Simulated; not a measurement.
# Sc5Pd3Si6, a composed functional: a self-consistent calculation at fixed positions

Program: an electronic-structure code (development build), plane waves with its own PAW datasets. The cell is a crystal's, with a point defect. It was generated, and needn't be a real material.

## Input

Lengths are in Å, energies in eV and positions fractional. Keys for the starting density, mixing and convergence are left out.

```yaml
crystal:
  lattice:
    - [-1.945402, 4.737229, 6.377097]
    - [3.998202, 0.056187, -0.007937]
    - [2.079061, 4.688996, -6.302031]
  atoms:
    - { symbol: Sc, position: [0.99266, 0.943346, 0.992138] }
    - { symbol: Sc, position: [0.27843, 0.265603, 0.755258] }
    - { symbol: Sc, position: [0.720527, 0.745634, 0.265792] }
    - { symbol: Sc, position: [0.681538, 0.459474, 0.694502] }
    - { symbol: Sc, position: [0.332458, 0.530363, 0.298036] }
    - { symbol: Pd, position: [0.421941, 0.199499, 0.097278] }
    - { symbol: Pd, position: [0.564502, 0.857219, 0.903786] }
    - { symbol: Pd, position: [0.122355, 0.803204, 0.444303] }
    - { symbol: Si, position: [0.745065, 0.327236, 0.014485] }
    - { symbol: Si, position: [0.973633, 0.313739, 0.279288] }
    - { symbol: Si, position: [0.279416, 0.618427, 0.973712] }
    - { symbol: Si, position: [0.048424, 0.675829, 0.760819] }
    - { symbol: Si, position: [0.405145, 0.904479, 0.592309] }
    - { symbol: Si, position: [0.581698, 0.128715, 0.415508] }
kpoints:
  mp_grid: { grid: [3, 5, 3], shift: [0.5, 0.0, 0.5] }
magnetization:
  spin_polarized: false
scf:
  occupations: { method: fermi_dirac }
  lower_state_search: "off"
hamiltonian:
  pseudopotentials: { kind: paw }
  xc:
    exchange: { pbe: { weight: 1.0, kappa: 1.224, mu: 0.2701 } }
    correlation: lda
basis:
  ecutwfc: 420
```

## Result

- Free energy: -36059.4123 eV per cell, -2575.6723 eV per atom (its zero depends on the PAW datasets)
- Energy extrapolated to zero smearing: -36059.3251 eV per cell
- Valence electrons: 133
- k-points at the start of the run: 23
- Spin: not polarised

Electrons near each atom are the smooth valence density's integral over a sphere (radii in Å: Sc 1.40, Pd 1.40, Si 1.40). The spheres may overlap, only waves up to 11 Å⁻¹ are summed, and the values aren't ionic charges.

| Atom | Electrons |
|---|---|
| Sc 1 | 9.55 |
| Sc 2 | 9.86 |
| Sc 3 | 9.70 |
| Sc 4 | 9.70 |
| Sc 5 | 9.77 |
| Pd 6 | 17.84 |
| Pd 7 | 17.74 |
| Pd 8 | 17.59 |
| Si 9 | 3.88 |
| Si 10 | 3.59 |
| Si 11 | 4.45 |
| Si 12 | 3.73 |
| Si 13 | 4.02 |
| Si 14 | 3.79 |

Long-wave Fourier components of the smooth valence density, as its integral over the cell times exp(-iG·r), in electrons:

| h k l | d, Å | Re | Im |
|---|---|---|---|
| 1 0 0 | 7.620 | -20.7 | -12.7 |
| 0 0 1 | 7.503 | 15.1 | -5.00 |
| 1 0 -1 | 6.335 | -13.8 | 11.5 |
| 1 0 1 | 4.711 | -23.7 | 4.84 |
| 2 0 -1 | 3.877 | 5.44 | 15.7 |
| 1 0 -2 | 3.831 | 8.12 | -13.5 |
| 1 -1 -1 | 3.817 | 11.8 | 12.7 |
| 2 0 0 | 3.810 | 3.37 | -10.6 |
| 0 1 0 | 3.807 | 7.51 | 12.0 |
| 0 0 2 | 3.751 | 2.10 | 12.0 |
| 0 1 1 | 3.718 | 17.3 | -10.8 |
| 1 -1 0 | 3.643 | 10.2 | -14.0 |
| 1 1 0 | 3.209 | -5.96 | 11.6 |
| 1 -1 -2 | 3.203 | 7.96 | -5.11 |

This state isn't known to be the ground state.
